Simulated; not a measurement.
# Mn2, PBE: a self-consistent calculation at fixed positions

Program: an electronic-structure code (development build), plane waves with its own PAW datasets. The cell is a known structure type with other elements put in, at an estimated volume. It was generated, and needn't be a real material.

## Input

Lengths are in Å, energies in eV and positions fractional. Keys for the starting density, mixing and convergence are left out.

```yaml
crystal:
  lattice:
    - [2.9852608, 0.0, 0.0]
    - [0.0, 2.9852608, 0.0]
    - [0.0, 0.0, 2.9852608]
  atoms:
    - { symbol: Mn, position: [0.0, 0.0, 0.0], spin: 3.34, spin_axis: [-0.21014, 0.59372, -0.77675] }
    - { symbol: Mn, position: [0.5, 0.5, 0.5], spin: 3.34, spin_axis: [0.74161, 0.4099, -0.53103] }
kpoints:
  mp_grid: { grid: [6, 6, 6], shift: [0.5, 0.5, 0.5] }
magnetization:
  noncollinear: true
  spin_orbit: false
scf:
  occupations: { method: fermi_dirac }
hamiltonian:
  pseudopotentials: { kind: paw }
  xc: pbe
basis:
  ecutwfc: 420
```

## Result

The moments were held by a constraint that the input above leaves out: spin_locking {"lock_directions": true}.

- Free energy: -7796.9976 eV per cell, -3898.4988 eV per atom (its zero depends on the PAW datasets)
- Energy extrapolated to zero smearing: -7796.9232 eV per cell
- Valence electrons: 30
- k-points at the start of the run: 10
- Spin: spinor wavefunctions
- Total spin moment of the cell: about (0.9, 1.8, -2.3) μB

Electrons near each atom are the smooth valence density's integral over a sphere (radii in Å: Mn 1.40). The spheres may overlap, only waves up to 11 Å⁻¹ are summed, and the values aren't ionic charges. The spin moments are the program's own, under a smooth weight round each atom that overlaps its neighbours', so an atom can show some of a neighbour's spin and they needn't add up to the total.

| Atom | Electrons | Spin moment (x, y, z), μB |
|---|---|---|
| Mn 1 | 14.59 | -0.32, 0.98, -1.29 |
| Mn 2 | 14.59 | 1.20, 0.69, -0.89 |

Long-wave Fourier components of the smooth valence density, as its integral over the cell times exp(-iG·r), in electrons:

| h k l | d, Å | Re | Im |
|---|---|---|---|
| 0 1 1 | 2.111 | 15.7 | 0.00 |
| 0 1 -1 | 2.111 | 15.7 | 0.00 |
| 1 0 1 | 2.111 | 15.7 | 0.00 |
| 1 0 -1 | 2.111 | 15.7 | 0.00 |
| 1 1 0 | 2.111 | 15.7 | 0.00 |
| 1 -1 0 | 2.111 | 15.7 | 0.00 |
| 0 0 2 | 1.493 | 10.3 | 0.00 |
| 0 2 0 | 1.493 | 10.3 | 0.00 |
| 2 0 0 | 1.493 | 10.3 | 0.00 |
| 1 1 2 | 1.219 | 7.06 | 0.00 |
| 1 1 -2 | 1.219 | 7.06 | 0.00 |
| 1 2 1 | 1.219 | 7.06 | 0.00 |
| 1 2 -1 | 1.219 | 7.06 | 0.00 |
| 1 -2 1 | 1.219 | 7.06 | 0.00 |
